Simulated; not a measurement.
# Cu2F2, a composed functional: a self-consistent calculation at fixed positions

Program: an electronic-structure code (development build), plane waves with its own PAW datasets. The cell is a known structure type with other elements put in, at an estimated volume. It was generated, and needn't be a real material.

## Input

Lengths are in Å, energies in eV and positions fractional. Keys for the starting density, mixing and convergence are left out.

```yaml
crystal:
  lattice:
    - [3.34236502, 0.0, 0.0]
    - [-1.671182, 2.89457348, 0.0]
    - [0.0, 0.0, 5.48797524]
  atoms:
    - { symbol: Cu, position: [0.33333, 0.66667, 0.0] }
    - { symbol: Cu, position: [0.66666, 0.33333, 0.5] }
    - { symbol: F, position: [0.33333, 0.66667, 0.385] }
    - { symbol: F, position: [0.66666, 0.33333, 0.885] }
kpoints:
  mp_grid: { grid: [6, 6, 4], shift: [0.0, 0.0, 0.5] }
magnetization:
  spin_polarized: false
scf:
  occupations: { method: gaussian, width: 0.0202 }
  lower_state_search: "off"
hamiltonian:
  pseudopotentials: { kind: paw }
  xc: { exchange: { rpbe: 0.54, rpw86: 0.46 }, correlation: pbe }
basis:
  ecutwfc: 420
```

## Result

- Free energy: -14904.9110 eV per cell, -3726.2278 eV per atom (its zero depends on the PAW datasets)
- Energy extrapolated to zero smearing: -14904.9103 eV per cell
- Valence electrons: 52
- k-points at the start of the run: 14
- Spin: not polarised

Electrons near each atom are the smooth valence density's integral over a sphere (radii in Å: Cu 1.40, F 0.96). The spheres may overlap, only waves up to 11 Å⁻¹ are summed, and the values aren't ionic charges.

| Atom | Electrons |
|---|---|
| Cu 1 | 18.46 |
| Cu 2 | 18.46 |
| F 3 | 6.72 |
| F 4 | 6.72 |

Long-wave Fourier components of the smooth valence density, as its integral over the cell times exp(-iG·r), in electrons:

| h k l | d, Å | Re | Im |
|---|---|---|---|
| 0 1 0 | 2.895 | -19.7 | 0.00 |
| 1 0 0 | 2.895 | -19.7 | 0.00 |
| 1 -1 0 | 2.895 | -19.7 | 0.00 |
| 0 0 2 | 2.744 | 29.3 | 10.2 |
| 0 1 1 | 2.560 | 5.65 | 17.0 |
| 0 1 -1 | 2.560 | -5.65 | 17.0 |
| 1 0 1 | 2.560 | -5.65 | -17.0 |
| 1 0 -1 | 2.560 | 5.65 | -17.0 |
| 1 -1 1 | 2.560 | 5.65 | 17.0 |
| 1 -1 -1 | 2.560 | -5.65 | 17.0 |
| 1 0 2 | 1.991 | -12.0 | -3.92 |
| 1 0 -2 | 1.991 | -12.0 | 3.92 |
| 0 1 2 | 1.991 | -12.0 | -3.92 |
| 0 1 -2 | 1.991 | -12.0 | 3.92 |

This state isn't known to be the ground state.
